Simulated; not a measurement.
# MnN, a composed functional: a self-consistent calculation at fixed positions

Program: an electronic-structure code (development build), plane waves with its own PAW datasets. The cell is a known structure type with other elements put in, at an estimated volume. It was generated, and needn't be a real material.

## Input

Lengths are in Å, energies in eV and positions fractional. Keys for the starting density, mixing and convergence are left out.

```yaml
crystal:
  lattice:
    - [0.0, 2.160544, 2.160544]
    - [2.160544, 0.0, 2.160544]
    - [2.160544, 2.160544, 0.0]
  atoms:
    - { symbol: Mn, position: [0.0, 0.0, 0.0], spin: 4.5 }
    - { symbol: "N", position: [0.5, 0.5, 0.5], spin: 0.0 }
kpoints:
  mp_grid: { grid: [4, 4, 4], shift: [0, 0, 0] }
magnetization:
  spin_polarized: true
scf:
  occupations: { method: cold, width: 0.0188 }
hamiltonian:
  pseudopotentials: { kind: paw }
  xc:
    exchange: pbe
    correlation: pbe
    exx: [{ coeff: 0.154, omega: 0.43 }, { coeff: 0.132 }]
basis:
  ecutwfc: 420
```

## Result

The hybrid ran on the mesh above. Its free energy and density were then corrected to a 7×7×7 mesh, by adding the change that a PBE run showed between the two meshes.

- Free energy: -4282.5429 eV per cell, -2141.2714 eV per atom (its zero depends on the PAW datasets)
- Valence electrons: 20
- Spin: collinear
- Total spin moment of the cell: about 3.9 μB

Electrons near each atom are the smooth valence density's integral over a sphere (radii in Å: Mn 1.40, N 1.02). The spheres may overlap, only waves up to 11 Å⁻¹ are summed, and the values aren't ionic charges. The spin moments are the program's own, from other spheres that don't overlap.

| Atom | Electrons | Spin moment, μB |
|---|---|---|
| Mn 1 | 14.53 | 3.65 |
| N 2 | 4.87 | -0.14 |

Long-wave Fourier components of the smooth valence density, as its integral over the cell times exp(-iG·r), in electrons:

| h k l | d, Å | Re | Im |
|---|---|---|---|
| 0 0 1 | 2.495 | 6.24 | 0.00 |
| 0 1 0 | 2.495 | 6.24 | 0.00 |
| 1 0 0 | 2.495 | 6.24 | 0.00 |
| 1 1 1 | 2.495 | 6.24 | 0.00 |
| 0 1 1 | 2.160 | 10.4 | 0.00 |
| 1 0 1 | 2.160 | 10.4 | 0.00 |
| 1 1 0 | 2.160 | 10.5 | 0.00 |
| 0 1 -1 | 1.528 | 6.46 | 0.00 |
| 1 0 -1 | 1.528 | 6.46 | 0.00 |
| 1 1 2 | 1.528 | 6.43 | 0.00 |
| 1 2 1 | 1.528 | 6.46 | 0.00 |
| 1 -1 0 | 1.528 | 6.43 | 0.00 |
| 2 1 1 | 1.528 | 6.46 | 0.00 |
| 0 1 2 | 1.303 | 3.48 | 0.00 |

This state isn't known to be the ground state.
